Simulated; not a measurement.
# Te2Tm2, PBE: a self-consistent calculation at fixed positions

Program: an electronic-structure code (development build), plane waves with its own PAW datasets. The cell matches entry 1527198 of the Crystallography Open Database, at 0.975 times its volume per atom.

## Input

Lengths are in Å, energies in eV and positions fractional. Keys for the starting density, mixing and convergence are left out.

```yaml
crystal:
  lattice:
    - [0.0, 3.14629589, 3.14629589]
    - [3.14629589, 0.0, 3.14629589]
    - [6.29259178, 6.29259178, 0.0]
  atoms:
    - { symbol: Te, position: [0.5, 0.5, 0.25] }
    - { symbol: Te, position: [0.5, 0.5, 0.75] }
    - { symbol: Tm, position: [0.0, 0.0, 0.0], spin: 2.0 }
    - { symbol: Tm, position: [0.0, 0.0, 0.5], spin: 2.0 }
kpoints:
  mp_grid: { grid: [5, 5, 3], shift: [0.5, 0.5, 0.0] }
magnetization:
  spin_polarized: true
scf:
  occupations: { method: fermi_dirac }
hamiltonian:
  pseudopotentials: { kind: paw }
  xc: pbe
basis:
  ecutwfc: 420
```

## Result

- Free energy: -39789.4203 eV per cell, -9947.3551 eV per atom (its zero depends on the PAW datasets)
- Energy extrapolated to zero smearing: -39789.2019 eV per cell
- Valence electrons: 78
- k-points at the start of the run: 24
- Spin: collinear
- Total spin moment of the cell: about 2.3 μB

Electrons near each atom are the smooth valence density's integral over a sphere (radii in Å: Te 1.40, Tm 1.40). The spheres may overlap, only waves up to 11 Å⁻¹ are summed, and the values aren't ionic charges. The spin moments are the program's own, from other spheres that don't overlap.

| Atom | Electrons | Spin moment, μB |
|---|---|---|
| Te 1 | 14.34 | 0.00 |
| Te 2 | 14.34 | 0.00 |
| Tm 3 | 20.84 | 1.16 |
| Tm 4 | 20.84 | 1.16 |

Long-wave Fourier components of the smooth valence density, as its integral over the cell times exp(-iG·r), in electrons:

| h k l | d, Å | Re | Im |
|---|---|---|---|
| 0 0 2 | 3.633 | 12.8 | 0.00 |
| 0 1 0 | 3.633 | 12.8 | 0.00 |
| 1 0 0 | 3.633 | 12.8 | 0.00 |
| 1 1 2 | 3.633 | 12.8 | 0.00 |
| 0 1 2 | 3.146 | 52.0 | 0.00 |
| 1 0 2 | 3.146 | 52.0 | 0.00 |
| 1 1 0 | 3.146 | 52.0 | 0.00 |
| 0 1 -2 | 2.225 | 39.5 | 0.00 |
| 1 0 -2 | 2.225 | 39.5 | 0.00 |
| 1 1 4 | 2.225 | 39.4 | 0.00 |
| 1 2 2 | 2.225 | 39.4 | 0.00 |
| 1 -1 0 | 2.225 | 39.4 | 0.00 |
| 2 1 2 | 2.225 | 39.4 | 0.00 |
| 0 1 4 | 1.897 | 11.2 | 0.00 |

This state isn't known to be the ground state. An open f shell has many self-consistent states, and a run often ends in a higher one.
